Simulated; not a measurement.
# Pb4SrAl4, PBE: a self-consistent calculation at fixed positions

Program: an electronic-structure code (development build), plane waves with its own PAW datasets. The cell is a crystal's, with a point defect. It was generated, and needn't be a real material.

## Input

Lengths are in Å, energies in eV and positions fractional. Keys for the starting density, mixing and convergence are left out.

```yaml
crystal:
  lattice:
    - [-0.018811, 9.044436, -0.056736]
    - [4.508724, -0.009406, -0.020764]
    - [2.275707, 2.291993, -5.661129]
  atoms:
    - { symbol: Pb, position: [0.181382, 0.36419, 0.259656] }
    - { symbol: Pb, position: [0.697506, 0.369605, 0.237568] }
    - { symbol: Pb, position: [0.31395, 0.602121, 0.765127] }
    - { symbol: Pb, position: [0.801587, 0.648121, 0.751411] }
    - { symbol: Sr, position: [0.478508, 0.017235, 0.020654] }
    - { symbol: Al, position: [0.379493, 0.274961, 0.480518] }
    - { symbol: Al, position: [0.883804, 0.304414, 0.48779] }
    - { symbol: Al, position: [0.121017, 0.788831, 0.500712] }
    - { symbol: Al, position: [0.623108, 0.787326, 0.49246] }
kpoints:
  mp_grid: { grid: [2, 4, 3], shift: [0.5, 0.5, 0.5] }
magnetization:
  spin_polarized: false
scf:
  occupations: { method: fermi_dirac }
  lower_state_search: "off"
hamiltonian:
  pseudopotentials: { kind: paw }
  xc: pbe
basis:
  ecutwfc: 420
```

## Result

- Free energy: -53315.5598 eV per cell, -5923.9511 eV per atom (its zero depends on the PAW datasets)
- Energy extrapolated to zero smearing: -53315.5152 eV per cell
- Valence electrons: 78
- k-points at the start of the run: 12
- Spin: not polarised

Electrons near each atom are the smooth valence density's integral over a sphere (radii in Å: Pb 1.40, Sr 1.40, Al 1.40). The spheres may overlap, only waves up to 11 Å⁻¹ are summed, and the values aren't ionic charges.

| Atom | Electrons |
|---|---|
| Pb 1 | 12.48 |
| Pb 2 | 12.38 |
| Pb 3 | 12.34 |
| Pb 4 | 12.37 |
| Sr 5 | 8.08 |
| Al 6 | 2.17 |
| Al 7 | 2.20 |
| Al 8 | 2.19 |
| Al 9 | 2.23 |

Long-wave Fourier components of the smooth valence density, as its integral over the cell times exp(-iG·r), in electrons:

| h k l | d, Å | Re | Im |
|---|---|---|---|
| 1 0 0 | 8.357 | -8.34 | -0.39 |
| 1 0 1 | 5.816 | -8.64 | -1.21 |
| 0 0 1 | 5.636 | 1.38 | -1.42 |
| 2 0 1 | 4.215 | -21.5 | 1.10 |
| 0 1 1 | 4.200 | -23.5 | -1.55 |
| 2 0 0 | 4.179 | -22.6 | 1.23 |
| 0 1 0 | 4.173 | -20.8 | -1.47 |
| 1 0 -1 | 4.015 | -6.73 | 0.36 |
| 1 -1 0 | 3.977 | -3.34 | 0.09 |
| 1 1 1 | 3.975 | -6.88 | 0.41 |
| 1 -1 -1 | 3.564 | -4.72 | -5.67 |
| 1 1 0 | 3.530 | -6.77 | 0.34 |
| 2 -1 0 | 3.200 | 33.5 | 1.00 |
| 2 1 1 | 3.186 | 34.2 | 1.37 |

This state isn't known to be the ground state.
